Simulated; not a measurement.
# Se2Cl6In2, r2SCAN: a self-consistent calculation at fixed positions

Program: an electronic-structure code (development build), plane waves with its own PAW datasets. The cell is a known structure type with other elements put in, at an estimated volume. It was generated, and needn't be a real material.

## Input

Lengths are in Å, energies in eV and positions fractional. Keys for the starting density, mixing and convergence are left out.

```yaml
crystal:
  lattice:
    - [5.30363, 0.0, 0.0]
    - [0.0, 6.437293, 0.0]
    - [-2.182003, 0.0, 7.413816]
  atoms:
    - { symbol: Se, position: [0.0859, 0.75, 0.1622] }
    - { symbol: Se, position: [0.9141, 0.25, 0.8378] }
    - { symbol: Cl, position: [0.7068, 0.75, 0.1267] }
    - { symbol: Cl, position: [0.2932, 0.25, 0.8733] }
    - { symbol: In, position: [0.6389, 0.25, 0.3018] }
    - { symbol: In, position: [0.3611, 0.75, 0.6982] }
    - { symbol: Cl, position: [0.1991, 0.5144, 0.3322] }
    - { symbol: Cl, position: [0.8009, 0.0144, 0.6678] }
    - { symbol: Cl, position: [0.8009, 0.4856, 0.6678] }
    - { symbol: Cl, position: [0.1991, 0.9856, 0.3322] }
kpoints:
  mp_grid: { grid: [4, 3, 3], shift: [0.0, 0.5, 0.5] }
magnetization:
  spin_polarized: false
scf:
  occupations: { method: gaussian, width: 0.1128 }
  lower_state_search: "off"
hamiltonian:
  pseudopotentials: { kind: paw }
  xc: r2scan
basis:
  ecutwfc: 500
```

## Result

- Free energy: -28673.8103 eV per cell, -2867.3810 eV per atom (its zero depends on the PAW datasets)
- Energy extrapolated to zero smearing: -28673.7932 eV per cell
- Valence electrons: 100
- k-points at the start of the run: 14
- Spin: not polarised

Electrons near each atom are the smooth valence density's integral over a sphere (radii in Å: Se 1.40, Cl 1.28, In 1.40). The spheres may overlap, only waves up to 11 Å⁻¹ are summed, and the values aren't ionic charges.

| Atom | Electrons |
|---|---|
| Se 1 | 16.20 |
| Se 2 | 16.20 |
| Cl 3 | 6.50 |
| Cl 4 | 6.50 |
| In 5 | 11.29 |
| In 6 | 11.29 |
| Cl 7 | 6.50 |
| Cl 8 | 6.50 |
| Cl 9 | 6.50 |
| Cl 10 | 6.50 |

Long-wave Fourier components of the smooth valence density, as its integral over the cell times exp(-iG·r), in electrons:

| h k l | d, Å | Re | Im |
|---|---|---|---|
| 0 0 1 | 7.414 | 4.48 | 0.00 |
| 1 0 0 | 5.088 | 13.9 | 0.00 |
| 1 0 -1 | 4.888 | 18.2 | 0.00 |
| 0 1 1 | 4.861 | 12.7 | 0.00 |
| 0 1 -1 | 4.861 | -12.7 | 0.00 |
| 1 1 0 | 3.992 | 19.6 | 0.00 |
| 1 -1 0 | 3.992 | -19.6 | 0.00 |
| 1 1 -1 | 3.893 | -32.4 | 0.00 |
| 1 -1 -1 | 3.893 | 32.4 | 0.00 |
| 1 0 1 | 3.732 | 4.04 | 0.00 |
| 0 0 2 | 3.707 | -33.9 | 0.00 |
| 1 0 -2 | 3.504 | -5.95 | 0.00 |
| 1 1 1 | 3.229 | 21.5 | 0.00 |
| 1 -1 1 | 3.229 | -21.5 | 0.00 |

This state isn't known to be the ground state.
